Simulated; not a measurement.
# Se4Cl4Sn4, a composed functional: a self-consistent calculation at fixed positions

Program: an electronic-structure code (development build), plane waves with its own PAW datasets. The cell is a known structure type with other elements put in, at an estimated volume, with no exact symmetry. It was generated, and needn't be a real material.

## Input

Lengths are in Å, energies in eV and positions fractional. Keys for the starting density, mixing and convergence are left out.

```yaml
crystal:
  lattice:
    - [6.54575673, -0.00759355, 0.03129664]
    - [-0.00541131, 4.67548437, 0.04812165]
    - [0.0517826, 0.11174385, 10.78024022]
  atoms:
    - { symbol: Se, position: [0.400603, 0.261606, 0.514937] }
    - { symbol: Se, position: [0.089527, 0.738003, 0.009709] }
    - { symbol: Se, position: [0.903327, 0.24229, 0.974871] }
    - { symbol: Se, position: [0.598778, 0.743498, 0.483757] }
    - { symbol: Cl, position: [0.395465, 0.260636, 0.860802] }
    - { symbol: Cl, position: [0.118753, 0.765304, 0.365056] }
    - { symbol: Cl, position: [0.891676, 0.230518, 0.630774] }
    - { symbol: Cl, position: [0.603455, 0.74919, 0.139109] }
    - { symbol: Sn, position: [0.214305, 0.262197, 0.077761] }
    - { symbol: Sn, position: [0.293022, 0.765608, 0.580771] }
    - { symbol: Sn, position: [0.719698, 0.246539, 0.417838] }
    - { symbol: Sn, position: [0.793644, 0.746211, 0.913439] }
kpoints:
  mp_grid: { grid: [3, 4, 2], shift: [0.0, 0.5, 0.5] }
magnetization:
  spin_polarized: false
scf:
  occupations: { method: fermi_dirac, width: 0.0176 }
  lower_state_search: "off"
hamiltonian:
  pseudopotentials: { kind: paw }
  xc: { exchange: r2scan, correlation: pbesol }
basis:
  ecutwfc: 500
```

## Result

- Free energy: -50471.8376 eV per cell, -4205.9865 eV per atom (its zero depends on the PAW datasets)
- Energy extrapolated to zero smearing: -50471.8376 eV per cell
- Valence electrons: 148
- k-points at the start of the run: 12
- Spin: not polarised

Electrons near each atom are the smooth valence density's integral over a sphere (radii in Å: Se 1.40, Cl 1.28, Sn 1.40). The spheres may overlap, only waves up to 11 Å⁻¹ are summed, and the values aren't ionic charges.

| Atom | Electrons |
|---|---|
| Se 1 | 15.44 |
| Se 2 | 15.56 |
| Se 3 | 15.44 |
| Se 4 | 15.49 |
| Cl 5 | 6.21 |
| Cl 6 | 6.21 |
| Cl 7 | 6.22 |
| Cl 8 | 6.19 |
| Sn 9 | 12.30 |
| Sn 10 | 12.40 |
| Sn 11 | 12.32 |
| Sn 12 | 12.43 |

Long-wave Fourier components of the smooth valence density, as its integral over the cell times exp(-iG·r), in electrons:

| h k l | d, Å | Re | Im |
|---|---|---|---|
| 0 0 1 | 10.778 | -0.54 | 1.76 |
| 1 0 0 | 6.545 | 0.56 | 0.23 |
| 1 0 1 | 5.619 | 43.5 | 1.35 |
| 1 0 -1 | 5.571 | 44.1 | -1.27 |
| 0 0 2 | 5.389 | 74.7 | 3.57 |
| 0 1 0 | 4.675 | -0.88 | 0.02 |
| 0 1 1 | 4.321 | -1.21 | 0.53 |
| 0 1 -1 | 4.257 | -2.42 | -0.63 |
| 1 0 2 | 4.180 | -25.8 | 2.09 |
| 1 0 -2 | 4.141 | 28.0 | -3.52 |
| 1 -1 0 | 3.809 | 1.65 | 1.32 |
| 1 1 0 | 3.800 | 1.01 | 0.86 |
| 1 1 1 | 3.609 | -13.0 | 3.53 |
| 1 -1 -1 | 3.604 | 8.85 | -0.25 |

This state isn't known to be the ground state.
